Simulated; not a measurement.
# Cl4Os, LDA with spin-orbit coupling: a self-consistent calculation at fixed positions

Program: an electronic-structure code (development build), plane waves with its own PAW datasets. The cell is strained, with displaced atoms. It was generated, and needn't be a real material.

## Input

Lengths are in Å, energies in eV and positions fractional. Keys for the starting density, mixing and convergence are left out.

```yaml
crystal:
  lattice:
    - [3.981862, 4.055645, -0.062427]
    - [4.089885, -4.158518, -0.01705]
    - [0.035684, 0.019402, -3.338447]
  atoms:
    - { symbol: Cl, position: [0.183777, 0.808604, 0.517918] }
    - { symbol: Cl, position: [0.823695, 0.192017, 0.492181] }
    - { symbol: Os, position: [0.998643, 0.994242, 0.987149], spin: 2, spin_axis: [0.01069, 0.00581, -0.99993] }
    - { symbol: Cl, position: [0.292127, 0.277417, 0.013358] }
    - { symbol: Cl, position: [0.713648, 0.699331, 0.000242] }
kpoints:
  mp_grid: { grid: [3, 3, 5], shift: [0.0, 0.5, 0.0] }
magnetization:
  noncollinear: true
  spin_orbit: true
scf:
  occupations: { method: fermi_dirac }
hamiltonian:
  pseudopotentials: { kind: paw_fr }
  xc: lda
basis:
  ecutwfc: 420
```

## Result

- Free energy: -15324.5100 eV per cell, -3064.9020 eV per atom (its zero depends on the PAW datasets)
- Energy extrapolated to zero smearing: -15324.4486 eV per cell
- Valence electrons: 44
- k-points at the start of the run: 45
- Spin: spinor wavefunctions, with every site's spin moment under 0.01 μB

Electrons near each atom are the smooth valence density's integral over a sphere (radii in Å: Cl 1.28, Os 1.40). The spheres may overlap, only waves up to 11 Å⁻¹ are summed, and the values aren't ionic charges.

| Atom | Electrons |
|---|---|
| Cl 1 | 6.41 |
| Cl 2 | 6.38 |
| Os 3 | 15.22 |
| Cl 4 | 6.17 |
| Cl 5 | 6.16 |

Long-wave Fourier components of the smooth valence density, as its integral over the cell times exp(-iG·r), in electrons:

| h k l | d, Å | Re | Im |
|---|---|---|---|
| 0 1 0 | 5.832 | 14.7 | 0.27 |
| 1 0 0 | 5.682 | 15.3 | 0.05 |
| 1 -1 0 | 4.106 | 14.5 | -1.05 |
| 1 1 0 | 4.034 | 12.1 | -0.18 |
| 0 0 1 | 3.338 | 9.86 | 0.73 |
| 0 2 0 | 2.916 | -1.89 | -0.22 |
| 1 0 1 | 2.907 | 4.53 | 1.02 |
| 0 1 1 | 2.905 | 3.97 | 1.06 |
| 0 1 -1 | 2.889 | 5.52 | -0.59 |
| 1 0 -1 | 2.850 | 4.05 | -0.68 |
| 2 0 0 | 2.841 | -1.05 | 0.52 |
| 1 -2 0 | 2.613 | 1.33 | -0.19 |
| 1 -1 1 | 2.605 | 17.1 | -0.53 |
| 1 1 1 | 2.598 | -2.60 | 1.23 |

This state isn't known to be the ground state.
